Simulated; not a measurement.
# SnMn3N, PBE +U: a self-consistent calculation at fixed positions

Program: an electronic-structure code (development build), plane waves with its own PAW datasets. The cell is strained, with displaced atoms. It was generated, and needn't be a real material.

## Input

Lengths are in Å, energies in eV and positions fractional. Keys for the starting density, mixing and convergence are left out.

```yaml
crystal:
  lattice:
    - [4.018148, 0.029118, -0.031061]
    - [0.029118, 4.064108, 0.009322]
    - [-0.031061, 0.009322, 3.990726]
  atoms:
    - { symbol: Sn, position: [0.007553, 0.990525, 0.012824], spin: 0.0 }
    - { symbol: Mn, position: [0.003562, 0.484453, 0.474278], spin: 4.5 }
    - { symbol: Mn, position: [0.504479, 0.998787, 0.502952], spin: 4.5 }
    - { symbol: Mn, position: [0.51782, 0.496989, 0.016456], spin: 4.5 }
    - { symbol: "N", position: [0.492878, 0.49822, 0.49359], spin: 0.0 }
kpoints:
  mp_grid: { grid: [5, 5, 5], shift: [0.5, 0.5, 0.0] }
magnetization:
  spin_polarized: true
scf:
  occupations: { method: fermi_dirac }
hamiltonian:
  pseudopotentials: { kind: paw }
  xc: pbe
  hubbard:
    projectors: all-electron-ortho-atomic
    sites: [{ species: Mn, l: d, u_eff: 6.67 }]
    double_counting: amf
basis:
  ecutwfc: 420
```

## Result

- Free energy: -18114.5231 eV per cell, -3622.9046 eV per atom (its zero depends on the PAW datasets)
- Energy extrapolated to zero smearing: -18114.5118 eV per cell
- Valence electrons: 64
- k-points at the start of the run: 63
- Spin: collinear
- Total spin moment of the cell: about 1.6 μB

Electrons near each atom are the smooth valence density's integral over a sphere (radii in Å: Sn 1.40, Mn 1.40, N 1.02). The spheres may overlap, only waves up to 11 Å⁻¹ are summed, and the values aren't ionic charges. The spin moments are the program's own, from other spheres that don't overlap.

| Atom | Electrons | Spin moment, μB |
|---|---|---|
| Sn 1 | 12.49 | 0.00 |
| Mn 2 | 14.80 | 0.37 |
| Mn 3 | 14.72 | 0.34 |
| Mn 4 | 14.84 | 0.37 |
| N 5 | 5.14 | 0.40 |

Long-wave Fourier components of the smooth valence density, as its integral over the cell times exp(-iG·r), in electrons:

| h k l | d, Å | Re | Im |
|---|---|---|---|
| 0 1 0 | 4.064 | -5.99 | -0.76 |
| 1 0 0 | 4.018 | -5.93 | 0.76 |
| 0 0 1 | 3.990 | -5.94 | -3.94 |
| 1 1 0 | 2.878 | 0.94 | -1.23 |
| 0 1 1 | 2.854 | 0.63 | 3.59 |
| 1 0 -1 | 2.853 | 1.12 | 2.14 |
| 0 1 -1 | 2.840 | 0.94 | -1.16 |
| 1 -1 0 | 2.837 | 0.93 | -0.46 |
| 1 0 1 | 2.809 | 1.19 | -0.42 |
| 1 1 -1 | 2.343 | 29.9 | -0.15 |
| 1 -1 -1 | 2.328 | 29.4 | -2.96 |
| 1 1 1 | 2.326 | 29.3 | -0.67 |
| 1 -1 1 | 2.296 | 28.8 | -3.44 |
| 0 2 0 | 2.032 | 30.3 | 2.56 |

This state isn't known to be the ground state.
